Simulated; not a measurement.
# Ru2F4, r2SCANh: a self-consistent calculation at fixed positions

Program: an electronic-structure code (development build), plane waves with its own PAW datasets. The cell is a known structure type with other elements put in, at an estimated volume. It was generated, and needn't be a real material.

## Input

Lengths are in Å, energies in eV and positions fractional. Keys for the starting density, mixing and convergence are left out.

```yaml
crystal:
  lattice:
    - [4.70008852, 0.0, 0.0]
    - [0.0, 4.70008852, 0.0]
    - [0.0, 0.0, 3.29530981]
  atoms:
    - { symbol: Ru, position: [0.0, 0.0, 0.0], spin: 2.0 }
    - { symbol: Ru, position: [0.5, 0.5, 0.5], spin: 2.0 }
    - { symbol: F, position: [0.3077, 0.3077, 0.0] }
    - { symbol: F, position: [0.1923, 0.8077, 0.5] }
    - { symbol: F, position: [0.6923, 0.6923, 0.0] }
    - { symbol: F, position: [0.8077, 0.1923, 0.5] }
kpoints:
  mp_grid: { grid: [2, 2, 3], shift: [0, 0, 0] }
magnetization:
  spin_polarized: true
scf:
  occupations: { method: fermi_dirac }
hamiltonian:
  pseudopotentials: { kind: paw }
  xc: r2scanh
basis:
  ecutwfc: 500
```

## Result

The hybrid ran on the mesh above. Its free energy and density were then corrected to a 4×4×6 mesh, by adding the change that an r2SCAN run showed between the two meshes.

- Free energy: -15015.2152 eV per cell, -2502.5359 eV per atom (its zero depends on the PAW datasets)
- Valence electrons: 60
- k-points at the start of the run: 6
- Spin: collinear, with every site's spin moment under 0.01 μB

Electrons near each atom are the smooth valence density's integral over a sphere (radii in Å: Ru 1.40, F 0.96). The spheres may overlap, only waves up to 11 Å⁻¹ are summed, and the values aren't ionic charges.

| Atom | Electrons |
|---|---|
| Ru 1 | 15.15 |
| Ru 2 | 15.15 |
| F 3 | 6.80 |
| F 4 | 6.80 |
| F 5 | 6.80 |
| F 6 | 6.80 |

Long-wave Fourier components of the smooth valence density, as its integral over the cell times exp(-iG·r), in electrons:

| h k l | d, Å | Re | Im |
|---|---|---|---|
| 1 1 0 | 3.324 | 23.6 | 0.00 |
| 1 -1 0 | 3.324 | 23.6 | 0.00 |
| 0 1 1 | 2.698 | 10.2 | 0.00 |
| 0 1 -1 | 2.698 | 10.2 | 0.00 |
| 1 0 1 | 2.698 | 10.2 | 0.00 |
| 1 0 -1 | 2.698 | 10.2 | 0.00 |
| 0 2 0 | 2.350 | 1.03 | 0.00 |
| 2 0 0 | 2.350 | 1.03 | 0.00 |
| 1 1 1 | 2.340 | -16.1 | 0.00 |
| 1 1 -1 | 2.340 | -16.1 | 0.00 |
| 1 -1 1 | 2.340 | 16.1 | 0.00 |
| 1 -1 -1 | 2.340 | 16.1 | 0.00 |
| 1 2 0 | 2.102 | 10.4 | 0.00 |
| 1 -2 0 | 2.102 | -10.4 | 0.00 |

This state isn't known to be the ground state.
